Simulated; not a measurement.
# Al5As5Co2CrGa, PBE: a self-consistent calculation at fixed positions

Program: an electronic-structure code (development build), plane waves with its own PAW datasets. The cell is a stack of two films. It was generated, and needn't be a real material.

## Input

Lengths are in Å, energies in eV and positions fractional. Keys for the starting density, mixing and convergence are left out.

```yaml
crystal:
  lattice:
    - [4.029615, -0.016152, -0.008492]
    - [2.028796, -3.360067, -0.067251]
    - [-0.042734, 0.366088, 20.3848]
  atoms:
    - { symbol: Al, position: [0.911975, 0.115227, 0.059436] }
    - { symbol: Al, position: [0.247197, 0.447358, 0.213959] }
    - { symbol: Al, position: [0.581159, 0.774183, 0.365699] }
    - { symbol: Al, position: [0.931924, 0.109271, 0.530481] }
    - { symbol: Al, position: [0.253917, 0.428278, 0.684741] }
    - { symbol: As, position: [0.310344, 0.392565, 0.098157] }
    - { symbol: As, position: [0.575891, 0.767592, 0.252687] }
    - { symbol: As, position: [0.924977, 0.108561, 0.415718] }
    - { symbol: As, position: [0.298669, 0.429103, 0.562117] }
    - { symbol: As, position: [0.642501, 0.720178, 0.72079] }
    - { symbol: Co, position: [0.755754, 0.796394, 0.872576] }
    - { symbol: Co, position: [0.418211, 0.43805, 0.953171] }
    - { symbol: Cr, position: [0.408176, 0.457413, 0.833466] }
    - { symbol: Ga, position: [0.103727, 0.072885, 0.914029] }
kpoints:
  mp_grid: { grid: [5, 5, 1], shift: [0.5, 0.5, 0.5] }
magnetization:
  spin_polarized: false
scf:
  occupations: { method: fermi_dirac }
  lower_state_search: "off"
hamiltonian:
  pseudopotentials: { kind: paw }
  xc: pbe
basis:
  ecutwfc: 420
```

## Result

- Free energy: -44381.2989 eV per cell, -3170.0928 eV per atom (its zero depends on the PAW datasets)
- Energy extrapolated to zero smearing: -44381.1575 eV per cell
- Valence electrons: 151
- k-points at the start of the run: 13
- Spin: not polarised

Electrons near each atom are the smooth valence density's integral over a sphere (radii in Å: Al 1.40, As 1.40, Co 1.39, Cr 1.40, Ga 1.40). The spheres may overlap, only waves up to 11 Å⁻¹ are summed, and the values aren't ionic charges.

| Atom | Electrons |
|---|---|
| Al 1 | 2.21 |
| Al 2 | 2.34 |
| Al 3 | 2.26 |
| Al 4 | 2.46 |
| Al 5 | 2.36 |
| As 6 | 14.43 |
| As 7 | 14.45 |
| As 8 | 14.33 |
| As 9 | 14.43 |
| As 10 | 14.27 |
| Co 11 | 16.89 |
| Co 12 | 16.63 |
| Cr 13 | 13.30 |
| Ga 14 | 12.49 |

Long-wave Fourier components of the smooth valence density, as its integral over the cell times exp(-iG·r), in electrons:

| h k l | d, Å | Re | Im |
|---|---|---|---|
| 0 0 1 | 20.374 | 25.9 | 22.1 |
| 0 0 2 | 10.187 | 6.59 | 29.4 |
| 0 0 3 | 6.791 | -14.4 | 21.7 |
| 0 0 4 | 5.093 | -15.3 | 9.82 |
| 0 0 5 | 4.075 | -19.8 | -1.84 |
| 1 1 0 | 3.466 | -0.10 | 15.9 |
| 1 0 0 | 3.441 | -25.5 | -7.12 |
| 1 1 -1 | 3.429 | 6.31 | 15.5 |
| 1 1 1 | 3.404 | -11.3 | 8.33 |
| 1 0 1 | 3.401 | -17.7 | -16.2 |
| 0 0 6 | 3.396 | -44.0 | -15.6 |
| 1 0 -1 | 3.384 | -13.0 | -2.53 |
| 0 1 0 | 3.350 | -20.2 | 3.19 |
| 0 1 -1 | 3.325 | -3.30 | 12.3 |

This state isn't known to be the ground state.
